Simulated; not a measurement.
# Ba2O6CdOs, PBE: a self-consistent calculation at fixed positions

Program: an electronic-structure code (development build), plane waves with its own PAW datasets. The cell is a known structure type with other elements put in, then strained and with its atoms displaced. It was generated, and needn't be a real material.

## Input

Lengths are in Å, energies in eV and positions fractional. Keys for the starting density, mixing and convergence are left out.

```yaml
crystal:
  lattice:
    - [-0.123753, 4.127167, 4.156454]
    - [4.183949, -0.09758, 4.130281]
    - [4.147328, 4.064373, -0.060959]
  atoms:
    - { symbol: Ba, position: [0.243579, 0.282408, 0.237513] }
    - { symbol: Ba, position: [0.756005, 0.752435, 0.748437] }
    - { symbol: O, position: [0.810695, 0.219972, 0.190868] }
    - { symbol: O, position: [0.210006, 0.818216, 0.222871] }
    - { symbol: O, position: [0.238915, 0.736658, 0.833405] }
    - { symbol: O, position: [0.798972, 0.218064, 0.787768] }
    - { symbol: O, position: [0.24543, 0.218108, 0.79729] }
    - { symbol: O, position: [0.77922, 0.806422, 0.252788] }
    - { symbol: Cd, position: [0.490676, 0.531625, 0.494514] }
    - { symbol: Os, position: [0.966162, 0.012607, 0.024335] }
kpoints:
  mp_grid: { grid: [4, 4, 4], shift: [0.5, 0.0, 0.5] }
magnetization:
  spin_polarized: false
scf:
  occupations: { method: fermi_dirac }
  lower_state_search: "off"
hamiltonian:
  pseudopotentials: { kind: paw }
  xc: pbe
basis:
  ecutwfc: 420
```

## Result

- Free energy: -34940.9844 eV per cell, -3494.0984 eV per atom (its zero depends on the PAW datasets)
- Energy extrapolated to zero smearing: -34940.8746 eV per cell
- Valence electrons: 92
- k-points at the start of the run: 32
- Spin: not polarised

Electrons near each atom are the smooth valence density's integral over a sphere (radii in Å: Ba 1.40, O 0.95, Cd 1.40, Os 1.40). The spheres may overlap, only waves up to 11 Å⁻¹ are summed, and the values aren't ionic charges.

| Atom | Electrons |
|---|---|
| Ba 1 | 7.39 |
| Ba 2 | 7.37 |
| O 3 | 6.08 |
| O 4 | 5.77 |
| O 5 | 5.68 |
| O 6 | 5.91 |
| O 7 | 5.65 |
| O 8 | 5.97 |
| Cd 9 | 18.64 |
| Os 10 | 18.02 |

Long-wave Fourier components of the smooth valence density, as its integral over the cell times exp(-iG·r), in electrons:

| h k l | d, Å | Re | Im |
|---|---|---|---|
| 1 0 0 | 4.909 | 2.32 | 0.69 |
| 0 1 0 | 4.870 | 1.52 | 1.98 |
| 0 0 1 | 4.812 | 4.22 | -2.93 |
| 1 1 1 | 4.720 | 3.01 | -0.01 |
| 0 1 1 | 4.224 | 27.2 | -9.00 |
| 1 1 0 | 4.173 | 27.2 | 0.29 |
| 1 0 1 | 4.142 | 27.2 | -2.60 |
| 1 -1 0 | 3.016 | 21.4 | 8.59 |
| 1 0 -1 | 3.001 | 21.7 | 3.08 |
| 0 1 -1 | 2.953 | 20.3 | -1.72 |
| 1 2 1 | 2.938 | 20.5 | -5.86 |
| 2 1 1 | 2.927 | 21.2 | 3.25 |
| 1 1 2 | 2.902 | 21.2 | -3.61 |
| 1 -1 -1 | 2.580 | -7.97 | 2.10 |

This state isn't known to be the ground state.
